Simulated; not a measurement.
# Ti4O6, a composed functional: a self-consistent calculation at fixed positions

Program: an electronic-structure code (development build), plane waves with its own PAW datasets. The cell is strained, with displaced atoms. It was generated, and needn't be a real material.

## Input

Lengths are in Å, energies in eV and positions fractional. Keys for the starting density, mixing and convergence are left out.

```yaml
crystal:
  lattice:
    - [5.44387287, 0.00589043, 0.02967375]
    - [2.98341205, 4.55419458, 0.02144768]
    - [3.00345851, 1.61750302, 4.28912958]
  atoms:
    - { symbol: Ti, position: [0.10711149, 0.10108942, 0.10126301] }
    - { symbol: Ti, position: [0.41167441, 0.38861202, 0.4025957] }
    - { symbol: Ti, position: [0.89987247, 0.9000457, 0.89809009] }
    - { symbol: Ti, position: [0.60009975, 0.59487348, 0.59842861] }
    - { symbol: O, position: [0.68883007, 0.80687635, 0.26281442] }
    - { symbol: O, position: [0.24133739, 0.70400647, 0.80895311] }
    - { symbol: O, position: [0.81496508, 0.25681364, 0.692953] }
    - { symbol: O, position: [0.30944318, 0.20750625, 0.74929774] }
    - { symbol: O, position: [0.75938004, 0.29931417, 0.19076409] }
    - { symbol: O, position: [0.18628279, 0.7537392, 0.31207548] }
kpoints:
  mp_grid: { grid: [4, 4, 4], shift: [0.5, 0.0, 0.0] }
magnetization:
  spin_polarized: false
scf:
  occupations: { method: fermi_dirac, width: 0.0272 }
  lower_state_search: "off"
hamiltonian:
  pseudopotentials: { kind: paw }
  xc: { exchange: r2scan, correlation: pbe }
basis:
  ecutwfc: 500
```

## Result

- Free energy: -13415.6294 eV per cell, -1341.5629 eV per atom (its zero depends on the PAW datasets)
- Energy extrapolated to zero smearing: -13415.6279 eV per cell
- Valence electrons: 84
- k-points at the start of the run: 32
- Spin: not polarised

Electrons near each atom are the smooth valence density's integral over a sphere (radii in Å: Ti 1.40, O 0.95). The spheres may overlap, only waves up to 11 Å⁻¹ are summed, and the values aren't ionic charges.

| Atom | Electrons |
|---|---|
| Ti 1 | 15.54 |
| Ti 2 | 15.28 |
| Ti 3 | 15.26 |
| Ti 4 | 15.64 |
| O 5 | 6.38 |
| O 6 | 6.42 |
| O 7 | 6.41 |
| O 8 | 6.44 |
| O 9 | 6.44 |
| O 10 | 6.29 |

Long-wave Fourier components of the smooth valence density, as its integral over the cell times exp(-iG·r), in electrons:

| h k l | d, Å | Re | Im |
|---|---|---|---|
| 1 1 1 | 4.566 | -0.82 | 0.20 |
| 0 0 1 | 4.271 | -0.76 | 0.15 |
| 0 1 0 | 4.255 | 0.21 | -0.89 |
| 1 0 0 | 4.247 | 0.24 | 0.20 |
| 1 0 1 | 3.761 | 20.0 | -0.46 |
| 0 1 1 | 3.752 | 19.2 | -0.95 |
| 1 1 0 | 3.734 | 19.1 | -0.12 |
| 1 1 2 | 2.733 | -29.3 | -0.21 |
| 1 2 1 | 2.715 | -29.7 | 0.07 |
| 2 1 1 | 2.714 | -28.6 | 1.64 |
| 0 1 -1 | 2.590 | 17.1 | 0.76 |
| 1 -1 0 | 2.586 | 16.9 | -1.37 |
| 1 0 -1 | 2.583 | 17.1 | -1.00 |
| 2 1 2 | 2.344 | -0.75 | 0.47 |

This state isn't known to be the ground state.
